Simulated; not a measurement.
# Hf2Zn4, PBEsol: a self-consistent calculation at fixed positions

Program: an electronic-structure code (development build), plane waves with its own PAW datasets. The cell matches entry 7221109 of the Crystallography Open Database, at 1.045 times its volume per atom.

## Input

Lengths are in Å, energies in eV and positions fractional. Keys for the starting density, mixing and convergence are left out.

```yaml
crystal:
  lattice:
    - [0.0, 3.71398, 3.71398]
    - [3.71398, 0.0, 3.71398]
    - [3.71398, 3.71398, 0.0]
  atoms:
    - { symbol: Hf, position: [0.0, 0.0, 0.0] }
    - { symbol: Hf, position: [0.25, 0.25, 0.25] }
    - { symbol: Zn, position: [0.625, 0.625, 0.625] }
    - { symbol: Zn, position: [0.125, 0.625, 0.625] }
    - { symbol: Zn, position: [0.625, 0.625, 0.125] }
    - { symbol: Zn, position: [0.625, 0.125, 0.625] }
kpoints:
  mp_grid: { grid: [4, 4, 4], shift: [0.0, 0.0, 0.0] }
magnetization:
  spin_polarized: false
scf:
  occupations: { method: fermi_dirac, width: 0.0203 }
  lower_state_search: "off"
hamiltonian:
  pseudopotentials: { kind: paw }
  xc: pbesol
basis:
  ecutwfc: 420
```

## Result

- Free energy: -44320.8342 eV per cell, -7386.8057 eV per atom (its zero depends on the PAW datasets)
- Energy extrapolated to zero smearing: -44320.8283 eV per cell
- Valence electrons: 100
- k-points at the start of the run: 8
- Spin: not polarised

Electrons near each atom are the smooth valence density's integral over a sphere (radii in Å: Hf 1.40, Zn 1.40). The spheres may overlap, only waves up to 11 Å⁻¹ are summed, and the values aren't ionic charges.

| Atom | Electrons |
|---|---|
| Hf 1 | 23.88 |
| Hf 2 | 23.88 |
| Zn 3 | 11.42 |
| Zn 4 | 11.42 |
| Zn 5 | 11.42 |
| Zn 6 | 11.42 |

Long-wave Fourier components of the smooth valence density, as its integral over the cell times exp(-iG·r), in electrons:

| h k l | d, Å | Re | Im |
|---|---|---|---|
| 0 0 1 | 4.288 | 6.89 | -6.89 |
| 0 1 0 | 4.288 | 6.89 | -6.89 |
| 1 0 0 | 4.288 | 6.89 | -6.89 |
| 1 1 1 | 4.288 | 6.89 | 6.89 |
| 0 1 -1 | 2.626 | 31.3 | 0.00 |
| 1 0 -1 | 2.626 | 31.3 | 0.00 |
| 1 1 2 | 2.626 | 31.3 | 0.00 |
| 1 2 1 | 2.626 | 31.3 | 0.00 |
| 1 -1 0 | 2.626 | 31.3 | 0.00 |
| 2 1 1 | 2.626 | 31.3 | 0.00 |
| 0 1 2 | 2.240 | 23.5 | 23.5 |
| 0 2 1 | 2.240 | 23.5 | 23.5 |
| 1 0 2 | 2.240 | 23.5 | 23.5 |
| 1 2 2 | 2.240 | 23.5 | -23.5 |

This state isn't known to be the ground state.
